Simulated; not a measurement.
# HgCd, a composed functional: a self-consistent calculation at fixed positions

Program: an electronic-structure code (development build), plane waves with its own PAW datasets. The cell is a known structure type with other elements put in, then strained and with its atoms displaced. It was generated, and needn't be a real material.

## Input

Lengths are in Å, energies in eV and positions fractional. Keys for the starting density, mixing and convergence are left out.

```yaml
crystal:
  lattice:
    - [3.46478, 0.01746, -0.10005]
    - [0.01746, 3.420039, -0.042539]
    - [-0.10005, -0.042539, 3.402341]
  atoms:
    - { symbol: Hg, position: [0.042165, 0.016977, 0.103481] }
    - { symbol: Cd, position: [0.534697, 0.505297, 0.513417] }
kpoints:
  mp_grid: { grid: [5, 5, 5], shift: [0.5, 0.0, 0.0] }
magnetization:
  spin_polarized: false
scf:
  occupations: { method: fermi_dirac, width: 0.0509 }
  lower_state_search: "off"
hamiltonian:
  pseudopotentials: { kind: paw }
  xc:
    exchange: { pbe: { weight: 1.0, kappa: 1.071, mu: 0.1974 } }
    correlation: { pbe: { weight: 1.0, beta: 0.0351 } }
basis:
  ecutwfc: 420
```

## Result

- Free energy: -22064.5240 eV per cell, -11032.2620 eV per atom (its zero depends on the PAW datasets)
- Energy extrapolated to zero smearing: -22064.5210 eV per cell
- Valence electrons: 40
- k-points at the start of the run: 63
- Spin: not polarised

Electrons near each atom are the smooth valence density's integral over a sphere (radii in Å: Hg 1.40, Cd 1.40). The spheres may overlap, only waves up to 11 Å⁻¹ are summed, and the values aren't ionic charges.

| Atom | Electrons |
|---|---|
| Hg 1 | 18.72 |
| Cd 2 | 18.83 |

Long-wave Fourier components of the smooth valence density, as its integral over the cell times exp(-iG·r), in electrons:

| h k l | d, Å | Re | Im |
|---|---|---|---|
| 1 0 0 | 3.460 | -0.88 | -0.48 |
| 0 1 0 | 3.419 | -0.83 | -0.99 |
| 0 0 1 | 3.397 | -3.53 | -7.10 |
| 1 0 -1 | 2.498 | 21.2 | 2.37 |
| 1 1 0 | 2.443 | 20.6 | -6.54 |
| 0 1 -1 | 2.440 | 20.1 | 5.84 |
| 1 -1 0 | 2.421 | 21.1 | -3.67 |
| 0 1 1 | 2.381 | 18.2 | -8.09 |
| 1 0 1 | 2.357 | 16.5 | -11.0 |
| 1 1 -1 | 2.041 | -1.67 | 3.78 |
| 1 -1 -1 | 1.994 | -2.38 | 4.57 |
| 1 -1 1 | 1.950 | -3.51 | -3.00 |
| 1 1 1 | 1.931 | -4.55 | -3.33 |
| 2 0 0 | 1.730 | 12.0 | -6.20 |

This state isn't known to be the ground state.
